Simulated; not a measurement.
# Li2AgInS4GaBiCd, r2SCAN: a self-consistent calculation at fixed positions

Program: an electronic-structure code (development build), plane waves with its own PAW datasets. The cell is a stack of two films. It was generated, and needn't be a real material.

## Input

Lengths are in Å, energies in eV and positions fractional. Keys for the starting density, mixing and convergence are left out.

```yaml
crystal:
  lattice:
    - [4.125133, 0.061996, -0.000992]
    - [-2.116256, -3.788912, -0.048793]
    - [-0.003602, 0.206694, 15.157093]
  atoms:
    - { symbol: Li, position: [0.232191, 0.423588, 0.175951] }
    - { symbol: Ag, position: [0.911506, 0.761684, 0.039024] }
    - { symbol: In, position: [0.596213, 0.139992, 0.101568] }
    - { symbol: Li, position: [0.921027, 0.773247, 0.248666] }
    - { symbol: S, position: [0.542114, 0.005997, 0.396321] }
    - { symbol: S, position: [0.252811, 0.328226, 0.932804] }
    - { symbol: Ga, position: [0.222883, 0.32087, 0.355137] }
    - { symbol: Bi, position: [0.256732, 0.341733, 0.719983] }
    - { symbol: Cd, position: [0.57472, 0.998691, 0.542256] }
    - { symbol: S, position: [0.905608, 0.693063, 0.798126] }
    - { symbol: S, position: [0.218047, 0.349087, 0.587155] }
kpoints:
  mp_grid: { grid: [5, 5, 2], shift: [0.0, 0.5, 0.5] }
magnetization:
  spin_polarized: false
scf:
  occupations: { method: gaussian, width: 0.0834 }
  lower_state_search: "off"
hamiltonian:
  pseudopotentials: { kind: paw }
  xc: r2scan
basis:
  ecutwfc: 500
```

## Result

- Free energy: -41715.0989 eV per cell, -3792.2817 eV per atom (its zero depends on the PAW datasets)
- Energy extrapolated to zero smearing: -41715.0925 eV per cell
- Valence electrons: 110
- k-points at the start of the run: 25
- Spin: not polarised

Electrons near each atom are the smooth valence density's integral over a sphere (radii in Å: Li 1.40, Ag 1.40, In 1.40, S 1.32, Ga 1.40, Bi 1.40, Cd 1.40). The spheres may overlap, only waves up to 11 Å⁻¹ are summed, and the values aren't ionic charges.

| Atom | Electrons |
|---|---|
| Li 1 | 2.82 |
| Ag 2 | 18.13 |
| In 3 | 11.58 |
| Li 4 | 2.53 |
| S 5 | 5.52 |
| S 6 | 5.04 |
| Ga 7 | 11.95 |
| Bi 8 | 13.25 |
| Cd 9 | 19.02 |
| S 10 | 5.21 |
| S 11 | 5.99 |

Long-wave Fourier components of the smooth valence density, as its integral over the cell times exp(-iG·r), in electrons:

| h k l | d, Å | Re | Im |
|---|---|---|---|
| 0 0 1 | 15.153 | -2.32 | -0.77 |
| 0 0 2 | 7.577 | 18.4 | -16.8 |
| 0 0 3 | 5.051 | 10.3 | -18.1 |
| 0 0 4 | 3.788 | 3.37 | -27.4 |
| 0 1 0 | 3.756 | 9.41 | -11.4 |
| 0 1 -1 | 3.668 | -9.77 | 20.6 |
| 1 -1 0 | 3.660 | 7.66 | 5.45 |
| 0 1 1 | 3.623 | -8.42 | 10.6 |
| 1 0 0 | 3.571 | -4.98 | -4.95 |
| 1 -1 1 | 3.568 | 7.28 | -21.1 |
| 1 -1 -1 | 3.548 | 15.8 | -29.4 |
| 1 0 -1 | 3.486 | 15.2 | 11.9 |
| 1 0 1 | 3.465 | 25.4 | 10.1 |
| 0 1 -2 | 3.401 | 17.5 | 23.3 |

This state isn't known to be the ground state.
